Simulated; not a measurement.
# O2CeRb, PBE: a self-consistent calculation at fixed positions

Program: an electronic-structure code (development build), plane waves with its own PAW datasets. The cell is a known structure type with other elements put in, then strained and with its atoms displaced. It was generated, and needn't be a real material.

## Input

Lengths are in Å, energies in eV and positions fractional. Keys for the starting density, mixing and convergence are left out.

```yaml
crystal:
  lattice:
    - [3.449864, 0.034272, -0.029214]
    - [-1.695252, 3.006514, 0.02601]
    - [-1.769797, 1.015429, 6.624731]
  atoms:
    - { symbol: O, position: [0.237592, 0.756878, 0.668129] }
    - { symbol: O, position: [0.788504, 0.221304, 0.337953] }
    - { symbol: Ce, position: [0.513191, 0.49952, 0.507212] }
    - { symbol: Rb, position: [0.992834, 0.994812, 0.002133] }
kpoints:
  mp_grid: { grid: [6, 6, 3], shift: [0.5, 0.5, 0.0] }
magnetization:
  spin_polarized: false
scf:
  occupations: { method: fermi_dirac, width: 0.0266 }
  lower_state_search: "off"
hamiltonian:
  pseudopotentials: { kind: paw }
  xc: pbe
basis:
  ecutwfc: 420
```

## Result

- Free energy: -10982.2796 eV per cell, -2745.5699 eV per atom (its zero depends on the PAW datasets)
- Energy extrapolated to zero smearing: -10982.2703 eV per cell
- Valence electrons: 33
- k-points at the start of the run: 54
- Spin: not polarised

Electrons near each atom are the smooth valence density's integral over a sphere (radii in Å: O 0.95, Ce 1.40, Rb 1.40). The spheres may overlap, only waves up to 11 Å⁻¹ are summed, and the values aren't ionic charges.

| Atom | Electrons |
|---|---|
| O 1 | 5.72 |
| O 2 | 5.70 |
| Ce 3 | 9.71 |
| Rb 4 | 7.54 |

Long-wave Fourier components of the smooth valence density, as its integral over the cell times exp(-iG·r), in electrons:

| h k l | d, Å | Re | Im |
|---|---|---|---|
| 0 0 1 | 6.606 | -8.10 | 0.44 |
| 0 0 2 | 3.303 | 5.35 | -0.44 |
| 0 1 0 | 2.985 | 0.54 | 0.18 |
| 1 0 0 | 2.982 | 1.00 | 0.45 |
| 1 -1 -1 | 2.946 | 1.90 | -0.02 |
| 1 0 -1 | 2.899 | 0.05 | 0.59 |
| 0 1 1 | 2.898 | 0.21 | -0.52 |
| 1 -1 0 | 2.831 | -0.33 | 0.95 |
| 0 1 -1 | 2.572 | 13.2 | 0.90 |
| 1 -1 -2 | 2.568 | 12.4 | -0.49 |
| 1 0 1 | 2.567 | 12.9 | -0.97 |
| 1 0 -2 | 2.416 | 5.94 | -0.07 |
| 0 1 2 | 2.413 | 6.18 | 0.46 |
| 1 -1 1 | 2.356 | 5.30 | -0.54 |

This state isn't known to be the ground state.
